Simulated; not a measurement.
# Ba2Tl2Ag2, a composed functional: a self-consistent calculation at fixed positions

Program: an electronic-structure code (development build), plane waves with its own PAW datasets. The cell is a known structure type with other elements put in, at an estimated volume. It was generated, and needn't be a real material.

## Input

Lengths are in Å, energies in eV and positions fractional. Keys for the starting density, mixing and convergence are left out.

```yaml
crystal:
  lattice:
    - [2.355313, 4.079522, 0.0]
    - [-2.355313, 4.079522, 0.0]
    - [0.0, 0.0, 9.249425]
  atoms:
    - { symbol: Ba, position: [0.0, 0.0, 0.0] }
    - { symbol: Ba, position: [0.0, 0.0, 0.5] }
    - { symbol: Tl, position: [0.3333, 0.3334, 0.25] }
    - { symbol: Tl, position: [0.6666, 0.6667, 0.75] }
    - { symbol: Ag, position: [0.3333, 0.3334, 0.75] }
    - { symbol: Ag, position: [0.6666, 0.6667, 0.25] }
kpoints:
  mp_grid: { grid: [5, 5, 2], shift: [0.0, 0.0, 0.0] }
magnetization:
  spin_polarized: false
scf:
  occupations: { method: gaussian, width: 0.0578 }
  lower_state_search: "off"
hamiltonian:
  pseudopotentials: { kind: paw }
  xc: { exchange: { rpbe: 0.34, rpw86: 0.66 }, correlation: pbe }
basis:
  ecutwfc: 420
```

## Result

- Free energy: -50235.2038 eV per cell, -8372.5340 eV per atom (its zero depends on the PAW datasets)
- Energy extrapolated to zero smearing: -50235.1939 eV per cell
- Valence electrons: 84
- k-points at the start of the run: 18
- Spin: not polarised

Electrons near each atom are the smooth valence density's integral over a sphere (radii in Å: Ba 1.40, Tl 1.40, Ag 1.40). The spheres may overlap, only waves up to 11 Å⁻¹ are summed, and the values aren't ionic charges.

| Atom | Electrons |
|---|---|
| Ba 1 | 7.38 |
| Ba 2 | 7.38 |
| Tl 3 | 11.46 |
| Tl 4 | 11.46 |
| Ag 5 | 18.18 |
| Ag 6 | 18.18 |

Long-wave Fourier components of the smooth valence density, as its integral over the cell times exp(-iG·r), in electrons:

| h k l | d, Å | Re | Im |
|---|---|---|---|
| 0 0 2 | 4.625 | -39.3 | 0.00 |
| 1 1 0 | 4.080 | -13.5 | 0.00 |
| 0 1 0 | 4.080 | -13.5 | 0.01 |
| 1 0 0 | 4.080 | -13.5 | -0.01 |
| 1 1 1 | 3.733 | -10.4 | 0.00 |
| 1 1 -1 | 3.733 | 10.4 | 0.00 |
| 0 1 1 | 3.733 | 10.4 | 0.00 |
| 0 1 -1 | 3.733 | -10.4 | 0.00 |
| 1 0 1 | 3.733 | 10.4 | 0.00 |
| 1 0 -1 | 3.733 | -10.4 | 0.00 |
| 1 1 2 | 3.059 | 26.9 | 0.00 |
| 1 1 -2 | 3.059 | 26.9 | 0.00 |
| 0 1 2 | 3.059 | 26.9 | -0.01 |
| 0 1 -2 | 3.059 | 26.9 | -0.01 |

This state isn't known to be the ground state.
